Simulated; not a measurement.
# Cl6PtMn, PBE: a self-consistent calculation at fixed positions

Program: an electronic-structure code (development build), plane waves with its own PAW datasets. The cell is a known structure type with other elements put in, at an estimated volume. It was generated, and needn't be a real material.

## Input

Lengths are in Å, energies in eV and positions fractional. Keys for the starting density, mixing and convergence are left out.

```yaml
crystal:
  lattice:
    - [6.485323, 0.0, 0.0]
    - [-3.242662, 5.616455, 0.0]
    - [0.0, -3.744299, 6.04362]
  atoms:
    - { symbol: Cl, position: [0.239, 0.888, 0.76] }
    - { symbol: Cl, position: [0.872, 0.111, 0.76] }
    - { symbol: Cl, position: [0.649, 0.521, 0.76] }
    - { symbol: Cl, position: [0.761, 0.112, 0.24] }
    - { symbol: Cl, position: [0.128, 0.889, 0.24] }
    - { symbol: Cl, position: [0.351, 0.479, 0.24] }
    - { symbol: Pt, position: [0.0, 0.0, 0.0] }
    - { symbol: Mn, position: [0.5, 0.0, 0.5] }
kpoints:
  mp_grid: { grid: [4, 4, 3], shift: [0.0, 0.0, 0.5] }
magnetization:
  spin_polarized: false
scf:
  occupations: { method: fermi_dirac }
  lower_state_search: "off"
hamiltonian:
  pseudopotentials: { kind: paw }
  xc: pbe
basis:
  ecutwfc: 420
```

## Result

- Free energy: -22900.3761 eV per cell, -2862.5470 eV per atom (its zero depends on the PAW datasets)
- Energy extrapolated to zero smearing: -22900.1922 eV per cell
- Valence electrons: 75
- k-points at the start of the run: 26
- Spin: not polarised

Electrons near each atom are the smooth valence density's integral over a sphere (radii in Å: Cl 1.28, Pt 1.40, Mn 1.40). The spheres may overlap, only waves up to 11 Å⁻¹ are summed, and the values aren't ionic charges.

| Atom | Electrons |
|---|---|
| Cl 1 | 6.14 |
| Cl 2 | 6.14 |
| Cl 3 | 6.14 |
| Cl 4 | 6.14 |
| Cl 5 | 6.14 |
| Cl 6 | 6.14 |
| Pt 7 | 16.85 |
| Mn 8 | 13.77 |

Long-wave Fourier components of the smooth valence density, as its integral over the cell times exp(-iG·r), in electrons:

| h k l | d, Å | Re | Im |
|---|---|---|---|
| 0 0 1 | 6.044 | 4.46 | 0.00 |
| 0 1 -1 | 5.365 | 3.93 | 0.00 |
| 1 0 0 | 5.365 | 3.93 | 0.00 |
| 1 -1 0 | 5.365 | 3.93 | 0.00 |
| 1 -1 1 | 4.774 | 32.3 | 0.00 |
| 0 1 0 | 4.774 | 32.3 | 0.00 |
| 1 0 -1 | 4.774 | 32.3 | 0.00 |
| 0 1 -2 | 3.527 | 18.8 | 0.00 |
| 1 0 1 | 3.527 | 18.8 | 0.00 |
| 1 -1 -1 | 3.527 | 18.8 | 0.00 |
| 1 -2 1 | 3.243 | 11.8 | 0.00 |
| 1 1 -1 | 3.243 | 11.8 | 0.00 |
| 2 -1 0 | 3.243 | 11.8 | 0.00 |
| 1 0 -2 | 3.046 | -0.24 | 0.00 |

This state isn't known to be the ground state.
